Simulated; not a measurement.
# Zn4Ce2, PBE +U: a self-consistent calculation at fixed positions

Program: an electronic-structure code (development build), plane waves with its own PAW datasets. The cell is a known structure type with other elements put in, at an estimated volume. It was generated, and needn't be a real material.

## Input

Lengths are in Å, energies in eV and positions fractional. Keys for the starting density, mixing and convergence are left out.

```yaml
crystal:
  lattice:
    - [-2.31227797, 3.72620408, 3.8001441]
    - [4.62455693, 0.0, 0.0]
    - [2.31227797, 3.72620408, -3.8001441]
  atoms:
    - { symbol: Zn, position: [0.21, 0.159, 0.892], spin: 0.0 }
    - { symbol: Zn, position: [0.608, 0.159, 0.29], spin: 0.0 }
    - { symbol: Zn, position: [0.79, 0.841, 0.108], spin: 0.0 }
    - { symbol: Zn, position: [0.392, 0.841, 0.71], spin: 0.0 }
    - { symbol: Ce, position: [0.797, 0.547, 0.703], spin: 1.0 }
    - { symbol: Ce, position: [0.203, 0.453, 0.297], spin: 1.0 }
kpoints:
  mp_grid: { grid: [4, 5, 4], shift: [0.5, 0.0, 0.5] }
magnetization:
  spin_polarized: true
scf:
  occupations: { method: fermi_dirac }
hamiltonian:
  pseudopotentials: { kind: paw }
  xc: pbe
  hubbard:
    projectors: all-electron-ortho-atomic
    sites: [{ species: Ce, l: f, u_eff: 7.13 }]
basis:
  ecutwfc: 420
```

## Result

- Free energy: -26427.7719 eV per cell, -4404.6286 eV per atom (its zero depends on the PAW datasets)
- Energy extrapolated to zero smearing: -26427.6814 eV per cell
- Valence electrons: 72
- k-points at the start of the run: 40 (the crystal's symmetry wasn't imposed)
- Spin: collinear
- Total spin moment of the cell: about 2.5 μB

Electrons near each atom are the smooth valence density's integral over a sphere (radii in Å: Zn 1.40, Ce 1.40). The spheres may overlap, only waves up to 11 Å⁻¹ are summed, and the values aren't ionic charges. The spin moments are the program's own, from other spheres that don't overlap.

| Atom | Electrons | Spin moment, μB |
|---|---|---|
| Zn 1 | 11.29 | 0.01 |
| Zn 2 | 11.29 | 0.01 |
| Zn 3 | 11.29 | 0.01 |
| Zn 4 | 11.29 | 0.01 |
| Ce 5 | 9.31 | 1.06 |
| Ce 6 | 9.31 | 1.06 |

Long-wave Fourier components of the smooth valence density, as its integral over the cell times exp(-iG·r), in electrons:

| h k l | d, Å | Re | Im |
|---|---|---|---|
| 0 0 1 | 5.321 | 6.26 | 0.00 |
| 1 0 0 | 5.321 | -6.26 | 0.00 |
| 0 1 0 | 3.951 | 8.17 | 0.00 |
| 1 -1 -1 | 3.951 | 8.18 | 0.00 |
| 1 0 -1 | 3.800 | -5.10 | 0.00 |
| 1 0 1 | 3.726 | 17.8 | 0.00 |
| 0 1 -1 | 2.732 | 13.4 | 0.00 |
| 1 1 0 | 2.732 | -13.4 | 0.00 |
| 1 -1 -2 | 2.732 | 13.4 | 0.00 |
| 2 -1 -1 | 2.732 | -13.4 | 0.00 |
| 1 1 1 | 2.711 | 20.9 | 0.00 |
| 1 -1 1 | 2.711 | 20.9 | 0.00 |
| 0 1 2 | 2.711 | 20.9 | 0.00 |
| 2 -1 0 | 2.711 | 20.9 | 0.00 |

This state isn't known to be the ground state. An open f shell has many self-consistent states, and a run often ends in a higher one.
